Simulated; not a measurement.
# Se4As4Nd4, PBE: a self-consistent calculation at fixed positions

Program: an electronic-structure code (development build), plane waves with its own PAW datasets. The cell is strained, with displaced atoms. It was generated, and needn't be a real material.

## Input

Lengths are in Å, energies in eV and positions fractional. Keys for the starting density, mixing and convergence are left out.

```yaml
crystal:
  lattice:
    - [4.034283, 0.004063, 0.010258]
    - [0.004063, 4.028335, 0.028337]
    - [0.044847, 0.123877, 17.82715]
  atoms:
    - { symbol: Se, position: [0.257116, 0.734479, 0.177824] }
    - { symbol: Se, position: [0.299961, 0.720704, 0.7019] }
    - { symbol: Se, position: [0.766226, 0.248671, 0.815771] }
    - { symbol: Se, position: [0.714537, 0.243881, 0.318704] }
    - { symbol: As, position: [0.266645, 0.2809, 0.014831] }
    - { symbol: As, position: [0.269533, 0.257286, 0.50164] }
    - { symbol: As, position: [0.769731, 0.74414, 0.010006] }
    - { symbol: As, position: [0.750725, 0.767759, 0.497752] }
    - { symbol: Nd, position: [0.220613, 0.748083, 0.36191] }
    - { symbol: Nd, position: [0.264553, 0.745975, 0.864956] }
    - { symbol: Nd, position: [0.76677, 0.248052, 0.63097] }
    - { symbol: Nd, position: [0.765518, 0.252023, 0.136862] }
kpoints:
  mp_grid: { grid: [5, 5, 1], shift: [0.0, 0.0, 0.0] }
magnetization:
  spin_polarized: false
scf:
  occupations: { method: fermi_dirac }
  lower_state_search: "off"
hamiltonian:
  pseudopotentials: { kind: paw }
  xc: pbe
basis:
  ecutwfc: 420
```

## Result

- Free energy: -70635.1934 eV per cell, -5886.2661 eV per atom (its zero depends on the PAW datasets)
- Energy extrapolated to zero smearing: -70634.0207 eV per cell
- Valence electrons: 180
- k-points at the start of the run: 13
- Spin: not polarised

Electrons near each atom are the smooth valence density's integral over a sphere (radii in Å: Se 1.40, As 1.40, Nd 1.40). The spheres may overlap, only waves up to 11 Å⁻¹ are summed, and the values aren't ionic charges.

| Atom | Electrons |
|---|---|
| Se 1 | 15.08 |
| Se 2 | 15.02 |
| Se 3 | 15.04 |
| Se 4 | 15.08 |
| As 5 | 13.95 |
| As 6 | 13.94 |
| As 7 | 13.93 |
| As 8 | 13.95 |
| Nd 9 | 11.48 |
| Nd 10 | 11.46 |
| Nd 11 | 11.47 |
| Nd 12 | 11.56 |

Long-wave Fourier components of the smooth valence density, as its integral over the cell times exp(-iG·r), in electrons:

| h k l | d, Å | Re | Im |
|---|---|---|---|
| 0 0 1 | 17.826 | 1.69 | -1.87 |
| 0 0 2 | 8.913 | 7.90 | -2.29 |
| 0 0 3 | 5.942 | -3.63 | -11.4 |
| 0 0 4 | 4.456 | 9.34 | -9.61 |
| 1 0 0 | 4.034 | -4.61 | 0.46 |
| 0 1 0 | 4.028 | -5.27 | -0.17 |
| 0 1 1 | 3.941 | -4.31 | 1.47 |
| 1 0 1 | 3.939 | 2.56 | -3.81 |
| 1 0 -1 | 3.930 | 2.64 | -1.25 |
| 0 1 -1 | 3.917 | -3.03 | 3.78 |
| 0 1 2 | 3.690 | 1.81 | 1.36 |
| 1 0 2 | 3.682 | -0.66 | 2.48 |
| 1 0 -2 | 3.668 | 6.63 | 1.21 |
| 0 1 -2 | 3.651 | -1.08 | -4.37 |

This state isn't known to be the ground state.
